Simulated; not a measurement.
# K2Cu2O4, r2SCAN: a self-consistent calculation at fixed positions

Program: an electronic-structure code (development build), plane waves with its own PAW datasets. The cell is disordered. It was generated, and needn't be a real material.

## Input

Lengths are in Å, energies in eV and positions fractional. Keys for the starting density, mixing and convergence are left out.

```yaml
crystal:
  lattice:
    - [5.509738, -0.680589, -0.55355]
    - [0.288647, 4.667933, 0.012468]
    - [0.240089, -0.378926, 5.475877]
  atoms:
    - { symbol: K, position: [0.73266, 0.875771, 0.284958] }
    - { symbol: K, position: [0.918333, 0.331315, 0.879738] }
    - { symbol: Cu, position: [0.57183, 0.772533, 0.765139] }
    - { symbol: Cu, position: [0.137498, 0.827857, 0.652883] }
    - { symbol: O, position: [0.520087, 0.402468, 0.438104] }
    - { symbol: O, position: [0.292796, 0.648035, 0.329314] }
    - { symbol: O, position: [0.361411, 0.535964, 0.021529] }
    - { symbol: O, position: [0.373634, 0.178845, 0.838006] }
kpoints:
  mp_grid: { grid: [3, 4, 4], shift: [0.0, 0.5, 0.0] }
magnetization:
  spin_polarized: false
scf:
  occupations: { method: fermi_dirac }
  lower_state_search: "off"
hamiltonian:
  pseudopotentials: { kind: paw }
  xc: r2scan
basis:
  ecutwfc: 500
```

## Result

- Free energy: -18608.6050 eV per cell, -2326.0756 eV per atom (its zero depends on the PAW datasets)
- Energy extrapolated to zero smearing: -18608.5399 eV per cell
- Valence electrons: 80
- k-points at the start of the run: 24
- Spin: not polarised

Electrons near each atom are the smooth valence density's integral over a sphere (radii in Å: K 1.40, Cu 1.40, O 0.95). The spheres may overlap, only waves up to 11 Å⁻¹ are summed, and the values aren't ionic charges.

| Atom | Electrons |
|---|---|
| K 1 | 7.88 |
| K 2 | 7.89 |
| Cu 3 | 18.20 |
| Cu 4 | 18.21 |
| O 5 | 5.32 |
| O 6 | 5.34 |
| O 7 | 5.35 |
| O 8 | 5.37 |

Long-wave Fourier components of the smooth valence density, as the integral over the cell of the density times exp(-iG·r), in electrons:

| h k l | d, Å | Re | Im |
|---|---|---|---|
| 1 0 0 | 5.561 | -13.4 | -7.77 |
| 0 0 1 | 5.476 | -3.99 | 26.4 |
| 0 1 0 | 4.658 | 1.40 | 27.7 |
| 1 0 -1 | 4.006 | -8.61 | 5.42 |
| 1 0 1 | 3.805 | 2.25 | 3.50 |
| 1 -1 0 | 3.689 | 2.33 | 8.02 |
| 0 1 -1 | 3.671 | 7.57 | -20.4 |
| 1 1 0 | 3.463 | 9.67 | -3.14 |
| 0 1 1 | 3.437 | -18.3 | -2.59 |
| 1 -1 1 | 3.087 | 5.88 | 9.31 |
| 1 1 -1 | 3.041 | -29.7 | -5.12 |
| 1 -1 -1 | 3.034 | -4.74 | 16.8 |
| 1 1 1 | 2.825 | 4.62 | -7.88 |
| 2 0 0 | 2.781 | 3.99 | -12.8 |

This state isn't known to be the ground state.
